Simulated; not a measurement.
# Ba2Cu4Ir2, PBE: a self-consistent calculation at fixed positions

Program: an electronic-structure code (development build), plane waves with its own PAW datasets. The cell is a known structure type with other elements put in, then strained and with its atoms displaced. It was generated, and needn't be a real material.

## Input

Lengths are in Å, energies in eV and positions fractional. Keys for the starting density, mixing and convergence are left out.

```yaml
crystal:
  lattice:
    - [4.114713, 0.001239, 0.002136]
    - [2.055747, -5.344593, 0.001639]
    - [-0.003884, 0.0008, -7.486141]
  atoms:
    - { symbol: Ba, position: [0.087104, 0.870721, 0.747784] }
    - { symbol: Ba, position: [0.892725, 0.079284, 0.252511] }
    - { symbol: Cu, position: [0.304745, 0.308261, 0.962613] }
    - { symbol: Cu, position: [0.668404, 0.655593, 0.430212] }
    - { symbol: Cu, position: [0.680553, 0.659615, 0.070109] }
    - { symbol: Cu, position: [0.311842, 0.310876, 0.542003] }
    - { symbol: Ir, position: [0.779941, 0.435318, 0.709522] }
    - { symbol: Ir, position: [0.248822, 0.541776, 0.259736] }
kpoints:
  mp_grid: { grid: [5, 4, 3], shift: [0.0, 0.5, 0.0] }
magnetization:
  spin_polarized: false
scf:
  occupations: { method: fermi_dirac }
  lower_state_search: "off"
hamiltonian:
  pseudopotentials: { kind: paw }
  xc: pbe
basis:
  ecutwfc: 420
```

## Result

- Free energy: -62268.9866 eV per cell, -7783.6233 eV per atom (its zero depends on the PAW datasets)
- Energy extrapolated to zero smearing: -62268.9060 eV per cell
- Valence electrons: 130
- k-points at the start of the run: 30
- Spin: not polarised

Electrons near each atom are the smooth valence density's integral over a sphere (radii in Å: Ba 1.40, Cu 1.40, Ir 1.40). The spheres may overlap, only waves up to 11 Å⁻¹ are summed, and the values aren't ionic charges.

| Atom | Electrons |
|---|---|
| Ba 1 | 7.42 |
| Ba 2 | 7.49 |
| Cu 3 | 18.38 |
| Cu 4 | 18.76 |
| Cu 5 | 18.45 |
| Cu 6 | 18.71 |
| Ir 7 | 15.96 |
| Ir 8 | 16.07 |

Long-wave Fourier components of the smooth valence density, as its integral over the cell times exp(-iG·r), in electrons:

| h k l | d, Å | Re | Im |
|---|---|---|---|
| 0 0 1 | 7.486 | -4.99 | -6.95 |
| 0 1 0 | 5.345 | -48.0 | -3.55 |
| 0 1 -1 | 4.351 | -16.7 | -3.53 |
| 0 1 1 | 4.350 | 25.1 | 5.67 |
| 1 0 0 | 3.841 | -15.5 | -1.14 |
| 1 1 0 | 3.839 | -23.9 | -4.15 |
| 0 0 2 | 3.743 | 16.0 | -5.26 |
| 1 0 -1 | 3.419 | -0.84 | -7.51 |
| 1 1 -1 | 3.418 | -7.43 | 1.93 |
| 1 0 1 | 3.416 | 2.60 | 3.53 |
| 1 1 1 | 3.415 | 1.73 | 2.46 |
| 0 1 -2 | 3.066 | -4.82 | -11.9 |
| 0 1 2 | 3.066 | -10.0 | -4.78 |
| 1 -1 0 | 2.695 | 49.3 | -1.67 |

This state isn't known to be the ground state.
